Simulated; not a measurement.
# Yb2Si4, PBE: a self-consistent calculation at fixed positions

Program: an electronic-structure code (development build), plane waves with its own PAW datasets. The cell matches entry 1541295 of the Crystallography Open Database, at 0.973 times its volume per atom.

## Input

Lengths are in Å, energies in eV and positions fractional. Keys for the starting density, mixing and convergence are left out.

```yaml
crystal:
  lattice:
    - [3.72803991, 0.0, 0.0]
    - [-1.86401996, 3.22857631, 0.0]
    - [0.0, 0.0, 8.1103375]
  atoms:
    - { symbol: Yb, position: [0.0, 0.0, 0.0] }
    - { symbol: Yb, position: [0.0, 0.0, 0.5] }
    - { symbol: Si, position: [0.3333, 0.6667, 0.25] }
    - { symbol: Si, position: [0.3333, 0.6667, 0.75] }
    - { symbol: Si, position: [0.6666, 0.3333, 0.25] }
    - { symbol: Si, position: [0.6666, 0.3333, 0.75] }
kpoints:
  mp_grid: { grid: [6, 6, 3], shift: [0.0, 0.0, 0.5] }
magnetization:
  spin_polarized: false
scf:
  occupations: { method: fermi_dirac }
hamiltonian:
  pseudopotentials: { kind: paw }
  xc: pbe
basis:
  ecutwfc: 420
```

## Result

- Free energy: -30134.8477 eV per cell, -5022.4746 eV per atom (its zero depends on the PAW datasets)
- Energy extrapolated to zero smearing: -30134.8070 eV per cell
- Valence electrons: 64
- k-points at the start of the run: 26
- Spin: not polarised

Electrons near each atom are the smooth valence density's integral over a sphere (radii in Å: Yb 1.40, Si 1.40). The spheres may overlap, only waves up to 11 Å⁻¹ are summed, and the values aren't ionic charges.

| Atom | Electrons |
|---|---|
| Yb 1 | 22.27 |
| Yb 2 | 22.27 |
| Si 3 | 4.13 |
| Si 4 | 4.13 |
| Si 5 | 4.13 |
| Si 6 | 4.13 |

Long-wave Fourier components of the smooth valence density, as its integral over the cell times exp(-iG·r), in electrons:

| h k l | d, Å | Re | Im |
|---|---|---|---|
| 0 0 2 | 4.055 | 30.1 | 0.00 |
| 1 0 0 | 3.229 | 31.5 | 0.00 |
| 1 -1 0 | 3.229 | 31.5 | 0.00 |
| 0 1 0 | 3.229 | 31.5 | 0.00 |
| 1 0 2 | 2.526 | 30.4 | 0.00 |
| 1 0 -2 | 2.526 | 30.4 | 0.00 |
| 1 -1 2 | 2.526 | 30.4 | 0.00 |
| 1 -1 -2 | 2.526 | 30.4 | 0.00 |
| 0 1 2 | 2.526 | 30.4 | 0.00 |
| 0 1 -2 | 2.526 | 30.4 | 0.00 |
| 0 0 4 | 2.028 | 24.3 | 0.00 |
| 2 -1 0 | 1.864 | 21.5 | 0.00 |
| 1 1 0 | 1.864 | 21.5 | 0.00 |
| 1 -2 0 | 1.864 | 21.5 | 0.00 |

This state isn't known to be the ground state.
